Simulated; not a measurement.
# LaCuGa3, r2SCAN: a self-consistent calculation at fixed positions

Program: an electronic-structure code (development build), plane waves with its own PAW datasets. The cell is strained, with displaced atoms. It was generated, and needn't be a real material.

## Input

Lengths are in Å, energies in eV and positions fractional. Keys for the starting density, mixing and convergence are left out.

```yaml
crystal:
  lattice:
    - [-0.070093, 4.100284, 0.030573]
    - [4.355851, -0.070093, -0.001058]
    - [2.14417, 1.977811, -5.10569]
  atoms:
    - { symbol: La, position: [0.159957, 0.137064, 0.720439] }
    - { symbol: Cu, position: [0.52466, 0.523444, 0.923547] }
    - { symbol: Ga, position: [0.891508, 0.376218, 0.244059] }
    - { symbol: Ga, position: [0.405652, 0.871794, 0.218408] }
    - { symbol: Ga, position: [0.731866, 0.745498, 0.513792] }
kpoints:
  mp_grid: { grid: [5, 5, 4], shift: [0.5, 0.0, 0.5] }
magnetization:
  spin_polarized: false
scf:
  occupations: { method: fermi_dirac, width: 0.0114 }
  lower_state_search: "off"
hamiltonian:
  pseudopotentials: { kind: paw }
  xc: r2scan
basis:
  ecutwfc: 500
```

## Result

- Free energy: -24268.9606 eV per cell, -4853.7921 eV per atom (its zero depends on the PAW datasets)
- Energy extrapolated to zero smearing: -24268.9604 eV per cell
- Valence electrons: 69
- k-points at the start of the run: 50
- Spin: not polarised

Electrons near each atom are the smooth valence density's integral over a sphere (radii in Å: La 1.40, Cu 1.40, Ga 1.40). The spheres may overlap, only waves up to 11 Å⁻¹ are summed, and the values aren't ionic charges.

| Atom | Electrons |
|---|---|
| La 1 | 8.27 |
| Cu 2 | 18.93 |
| Ga 3 | 12.17 |
| Ga 4 | 12.19 |
| Ga 5 | 12.64 |

Long-wave Fourier components of the smooth valence density, as its integral over the cell times exp(-iG·r), in electrons:

| h k l | d, Å | Re | Im |
|---|---|---|---|
| 0 0 1 | 5.120 | 5.31 | -5.98 |
| 0 1 1 | 4.007 | -11.0 | -9.54 |
| 0 1 0 | 4.007 | -12.7 | 8.51 |
| 1 0 0 | 3.824 | -14.6 | 8.64 |
| 1 0 1 | 3.786 | -11.3 | -12.0 |
| 1 -1 0 | 3.035 | 9.64 | 2.94 |
| 1 1 1 | 2.936 | 8.91 | 3.09 |
| 0 1 2 | 2.686 | -8.49 | -1.64 |
| 0 1 -1 | 2.686 | -12.0 | -1.23 |
| 1 0 -1 | 2.642 | -14.0 | -2.36 |
| 1 -1 -1 | 2.623 | -1.76 | -26.8 |
| 1 0 2 | 2.604 | -12.8 | 1.57 |
| 1 -1 1 | 2.598 | 4.15 | 25.9 |
| 0 0 2 | 2.560 | -2.66 | 4.77 |

This state isn't known to be the ground state.
